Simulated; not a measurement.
# Pt4Ba2Ag8, a composed functional: a self-consistent calculation at fixed positions

Program: an electronic-structure code (development build), plane waves with its own PAW datasets. The cell is a known structure type with other elements put in, at an estimated volume. It was generated, and needn't be a real material.

## Input

Lengths are in Å, energies in eV and positions fractional. Keys for the starting density, mixing and convergence are left out.

```yaml
crystal:
  lattice:
    - [8.109637, 0.0, 0.0]
    - [0.0, 8.109637, 0.0]
    - [0.0, 0.0, 4.322608]
  atoms:
    - { symbol: Pt, position: [0.27762, 0.27762, 0.0] }
    - { symbol: Pt, position: [0.22238, 0.77762, 0.5] }
    - { symbol: Pt, position: [0.72238, 0.72238, 0.0] }
    - { symbol: Pt, position: [0.77762, 0.22238, 0.5] }
    - { symbol: Ba, position: [0.0, 0.0, 0.0] }
    - { symbol: Ba, position: [0.5, 0.5, 0.5] }
    - { symbol: Ag, position: [0.84349, 0.4097, 0.0] }
    - { symbol: Ag, position: [0.0903, 0.34349, 0.5] }
    - { symbol: Ag, position: [0.15651, 0.5903, 0.0] }
    - { symbol: Ag, position: [0.9097, 0.65651, 0.5] }
    - { symbol: Ag, position: [0.34349, 0.0903, 0.5] }
    - { symbol: Ag, position: [0.5903, 0.15651, 0.0] }
    - { symbol: Ag, position: [0.65651, 0.9097, 0.5] }
    - { symbol: Ag, position: [0.4097, 0.84349, 0.0] }
kpoints:
  mp_grid: { grid: [3, 3, 4], shift: [0.5, 0.5, 0.0] }
magnetization:
  spin_polarized: false
scf:
  occupations: { method: fermi_dirac }
  lower_state_search: "off"
hamiltonian:
  pseudopotentials: { kind: paw }
  xc: { exchange: rpw86, correlation: pbe }
basis:
  ecutwfc: 420
```

## Result

- Free energy: -123511.4087 eV per cell, -8822.2435 eV per atom (its zero depends on the PAW datasets)
- Energy extrapolated to zero smearing: -123511.3447 eV per cell
- Valence electrons: 244
- k-points at the start of the run: 9
- Spin: not polarised

Electrons near each atom are the smooth valence density's integral over a sphere (radii in Å: Pt 1.40, Ba 1.40, Ag 1.40). The spheres may overlap, only waves up to 11 Å⁻¹ are summed, and the values aren't ionic charges.

| Atom | Electrons |
|---|---|
| Pt 1 | 17.03 |
| Pt 2 | 17.03 |
| Pt 3 | 17.03 |
| Pt 4 | 17.03 |
| Ba 5 | 7.41 |
| Ba 6 | 7.41 |
| Ag 7 | 18.16 |
| Ag 8 | 18.16 |
| Ag 9 | 18.16 |
| Ag 10 | 18.16 |
| Ag 11 | 18.16 |
| Ag 12 | 18.16 |
| Ag 13 | 18.16 |
| Ag 14 | 18.16 |

Long-wave Fourier components of the smooth valence density, as its integral over the cell times exp(-iG·r), in electrons:

| h k l | d, Å | Re | Im |
|---|---|---|---|
| 1 1 0 | 5.734 | -46.8 | 0.00 |
| 1 -1 0 | 5.734 | -46.8 | 0.00 |
| 0 2 0 | 4.055 | -38.3 | 0.00 |
| 2 0 0 | 4.055 | -38.3 | 0.00 |
| 0 1 1 | 3.815 | -16.0 | 0.00 |
| 0 1 -1 | 3.815 | -16.0 | 0.00 |
| 1 0 1 | 3.815 | -16.0 | 0.00 |
| 1 0 -1 | 3.815 | -16.0 | 0.00 |
| 1 2 0 | 3.627 | 2.32 | 0.00 |
| 1 -2 0 | 3.627 | -2.32 | 0.00 |
| 2 1 0 | 3.627 | 2.32 | 0.00 |
| 2 -1 0 | 3.627 | -2.32 | 0.00 |
| 1 1 1 | 3.452 | 2.03 | 0.00 |
| 1 1 -1 | 3.452 | 2.03 | 0.00 |

This state isn't known to be the ground state.
